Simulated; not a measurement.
# Zr4Pd2, r2SCAN0: a self-consistent calculation at fixed positions

Program: an electronic-structure code (development build), plane waves with its own PAW datasets. The cell is strained, with displaced atoms. It was generated, and needn't be a real material.

## Input

Lengths are in Å, energies in eV and positions fractional. Keys for the starting density, mixing and convergence are left out.

```yaml
crystal:
  lattice:
    - [-0.0435, 6.451532, -0.026033]
    - [3.250826, -0.02175, -0.003603]
    - [1.620468, 1.623433, -5.359913]
  atoms:
    - { symbol: Zr, position: [0.143125, 0.332956, 0.304381] }
    - { symbol: Zr, position: [0.704156, 0.320386, 0.318573] }
    - { symbol: Zr, position: [0.338502, 0.64931, 0.653259] }
    - { symbol: Zr, position: [0.805744, 0.720724, 0.685831] }
    - { symbol: Pd, position: [0.038389, 0.087831, 0.968277] }
    - { symbol: Pd, position: [0.514641, 0.95719, 0.032495] }
kpoints:
  mp_grid: { grid: [2, 4, 2], shift: [0, 0, 0] }
magnetization:
  spin_polarized: false
scf:
  occupations: { method: fermi_dirac }
hamiltonian:
  pseudopotentials: { kind: paw }
  xc: r2scan0
basis:
  ecutwfc: 500
```

## Result

The hybrid ran on the mesh above. Its free energy and density were then corrected to a 3×6×4 mesh, by adding the change that an r2SCAN run showed between the two meshes.

- Free energy: -30748.1136 eV per cell, -5124.6856 eV per atom (its zero depends on the PAW datasets)
- Valence electrons: 84
- k-points at the start of the run: 12
- Spin: not polarised

Electrons near each atom are the smooth valence density's integral over a sphere (radii in Å: Zr 1.40, Pd 1.40). The spheres may overlap, only waves up to 11 Å⁻¹ are summed, and the values aren't ionic charges.

| Atom | Electrons |
|---|---|
| Zr 1 | 10.17 |
| Zr 2 | 10.24 |
| Zr 3 | 10.09 |
| Zr 4 | 10.19 |
| Pd 5 | 17.65 |
| Pd 6 | 17.51 |

Long-wave Fourier components of the smooth valence density, as the integral over the cell of the density times exp(-iG·r), in electrons:

| h k l | d, Å | Re | Im |
|---|---|---|---|
| 1 0 0 | 6.163 | 1.11 | 0.29 |
| 0 0 1 | 5.351 | 14.3 | -1.13 |
| 1 0 1 | 4.804 | 1.01 | -0.38 |
| 1 0 -1 | 3.554 | -0.45 | -4.17 |
| 0 1 1 | 3.112 | 8.33 | -3.25 |
| 0 1 0 | 3.108 | 11.5 | -3.03 |
| 2 0 1 | 3.095 | 12.0 | -9.77 |
| 2 0 0 | 3.081 | 8.63 | -7.66 |
| 1 -1 0 | 2.893 | 0.84 | 11.3 |
| 1 1 1 | 2.864 | -6.12 | -6.40 |
| 1 0 2 | 2.772 | -2.51 | 7.32 |
| 1 -1 -1 | 2.700 | 0.46 | -3.08 |
| 0 0 2 | 2.676 | 7.15 | -1.45 |
| 1 1 0 | 2.671 | -2.97 | -9.68 |

This state isn't known to be the ground state.
